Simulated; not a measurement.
# Zn2CaSb2, PBE with spin-orbit coupling: a self-consistent calculation at fixed positions

Program: an electronic-structure code (development build), plane waves with its own PAW datasets. The cell is strained, with displaced atoms. It was generated, and needn't be a real material.

## Input

Lengths are in Å, energies in eV and positions fractional. Keys for the starting density, mixing and convergence are left out.

```yaml
crystal:
  lattice:
    - [4.430638, -0.036829, 0.023291]
    - [-2.247213, 3.847753, 0.019856]
    - [0.039145, 0.061135, 7.518508]
  atoms:
    - { symbol: Zn, position: [0.311194, 0.633333, 0.618713] }
    - { symbol: Zn, position: [0.647705, 0.317893, 0.37743] }
    - { symbol: Ca, position: [0.019941, 0.011518, 0.01037] }
    - { symbol: Sb, position: [0.324468, 0.678172, 0.229554] }
    - { symbol: Sb, position: [0.672291, 0.3481, 0.743475] }
kpoints:
  mp_grid: { grid: [5, 5, 3], shift: [0.0, 0.5, 0.0] }
magnetization:
  noncollinear: true
  spin_orbit: true
scf:
  occupations: { method: fermi_dirac }
hamiltonian:
  pseudopotentials: { kind: paw_fr }
  xc: pbe
basis:
  ecutwfc: 420
```

## Result

- Free energy: -21430.9298 eV per cell, -4286.1860 eV per atom (its zero depends on the PAW datasets)
- Energy extrapolated to zero smearing: -21430.9267 eV per cell
- Valence electrons: 64
- k-points at the start of the run: 38
- Spin: spinor wavefunctions, with every site's spin moment under 0.01 μB

Electrons near each atom are the smooth valence density's integral over a sphere (radii in Å: Zn 1.40, Ca 1.40, Sb 1.40). The spheres may overlap, only waves up to 11 Å⁻¹ are summed, and the values aren't ionic charges.

| Atom | Electrons |
|---|---|
| Zn 1 | 11.18 |
| Zn 2 | 11.14 |
| Ca 3 | 8.47 |
| Sb 4 | 13.26 |
| Sb 5 | 13.27 |

Long-wave Fourier components of the smooth valence density, as its integral over the cell times exp(-iG·r), in electrons:

| h k l | d, Å | Re | Im |
|---|---|---|---|
| 0 0 1 | 7.517 | -6.26 | -0.68 |
| 1 -1 0 | 3.863 | -13.3 | -1.20 |
| 0 1 0 | 3.829 | -14.4 | -1.13 |
| 1 0 0 | 3.807 | -12.4 | -2.13 |
| 0 0 2 | 3.759 | -13.1 | -4.40 |
| 1 -1 1 | 3.437 | 17.2 | 2.21 |
| 0 1 1 | 3.435 | 19.5 | -1.32 |
| 1 -1 -1 | 3.434 | 5.93 | -0.67 |
| 1 0 1 | 3.420 | 5.20 | -0.48 |
| 0 1 -1 | 3.389 | 6.30 | 5.30 |
| 1 0 -1 | 3.373 | 18.6 | -2.14 |
| 0 1 2 | 2.704 | 27.0 | 2.05 |
| 1 0 2 | 2.698 | -3.01 | -2.37 |
| 1 -1 2 | 2.695 | 28.0 | 1.59 |

This state isn't known to be the ground state.
